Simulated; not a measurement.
# Ir5Th, HSE06: a self-consistent calculation at fixed positions

Program: an electronic-structure code (development build), plane waves with its own PAW datasets. The cell matches entry 1522075 of the Crystallography Open Database, at 0.980 times its volume per atom.

## Input

Lengths are in Å, energies in eV and positions fractional. Keys for the starting density, mixing and convergence are left out.

```yaml
crystal:
  lattice:
    - [5.296822, 0.0, 0.0]
    - [-2.648411, 4.587185, 0.0]
    - [0.0, 0.0, 4.239842]
  atoms:
    - { symbol: Ir, position: [0.5, 0.0, 0.5] }
    - { symbol: Ir, position: [0.5, 0.5, 0.5] }
    - { symbol: Ir, position: [0.0, 0.5, 0.5] }
    - { symbol: Ir, position: [0.3333, 0.6667, 0.0] }
    - { symbol: Ir, position: [0.6666, 0.3333, 0.0] }
    - { symbol: Th, position: [0.0, 0.0, 0.0] }
kpoints:
  mp_grid: { grid: [2, 2, 3], shift: [0, 0, 0] }
magnetization:
  spin_polarized: false
scf:
  occupations: { method: fermi_dirac }
hamiltonian:
  pseudopotentials: { kind: paw }
  xc: hse06
basis:
  ecutwfc: 420
```

## Result

The hybrid ran on the mesh above. Its free energy and density were then corrected to a 4×4×4 mesh, by adding the change that a PBE run showed between the two meshes.

- Free energy: -72923.5780 eV per cell, -12153.9297 eV per atom (its zero depends on the PAW datasets)
- Valence electrons: 97
- k-points at the start of the run: 6
- Spin: not polarised

Electrons near each atom are the smooth valence density's integral over a sphere (radii in Å: Ir 1.40, Th 1.40). The spheres may overlap, only waves up to 11 Å⁻¹ are summed, and the values aren't ionic charges.

| Atom | Electrons |
|---|---|
| Ir 1 | 16.30 |
| Ir 2 | 16.30 |
| Ir 3 | 16.30 |
| Ir 4 | 16.33 |
| Ir 5 | 16.33 |
| Th 6 | 8.50 |

Long-wave Fourier components of the smooth valence density, as its integral over the cell times exp(-iG·r), in electrons:

| h k l | d, Å | Re | Im |
|---|---|---|---|
| 0 1 0 | 4.587 | -19.7 | 0.00 |
| 1 0 0 | 4.587 | -19.7 | 0.00 |
| 1 -1 0 | 4.587 | -19.7 | 0.00 |
| 0 0 1 | 4.240 | -6.18 | 0.00 |
| 0 1 1 | 3.114 | 4.02 | 0.00 |
| 0 1 -1 | 3.114 | 4.02 | 0.00 |
| 1 0 1 | 3.114 | 4.02 | 0.00 |
| 1 0 -1 | 3.114 | 4.02 | 0.00 |
| 1 -1 1 | 3.114 | 4.02 | 0.00 |
| 1 -1 -1 | 3.114 | 4.02 | 0.00 |
| 1 1 0 | 2.648 | 11.2 | 0.01 |
| 1 -2 0 | 2.648 | 11.2 | 0.01 |
| 2 -1 0 | 2.648 | 11.2 | 0.01 |
| 0 2 0 | 2.294 | 15.9 | 0.00 |

This state isn't known to be the ground state.
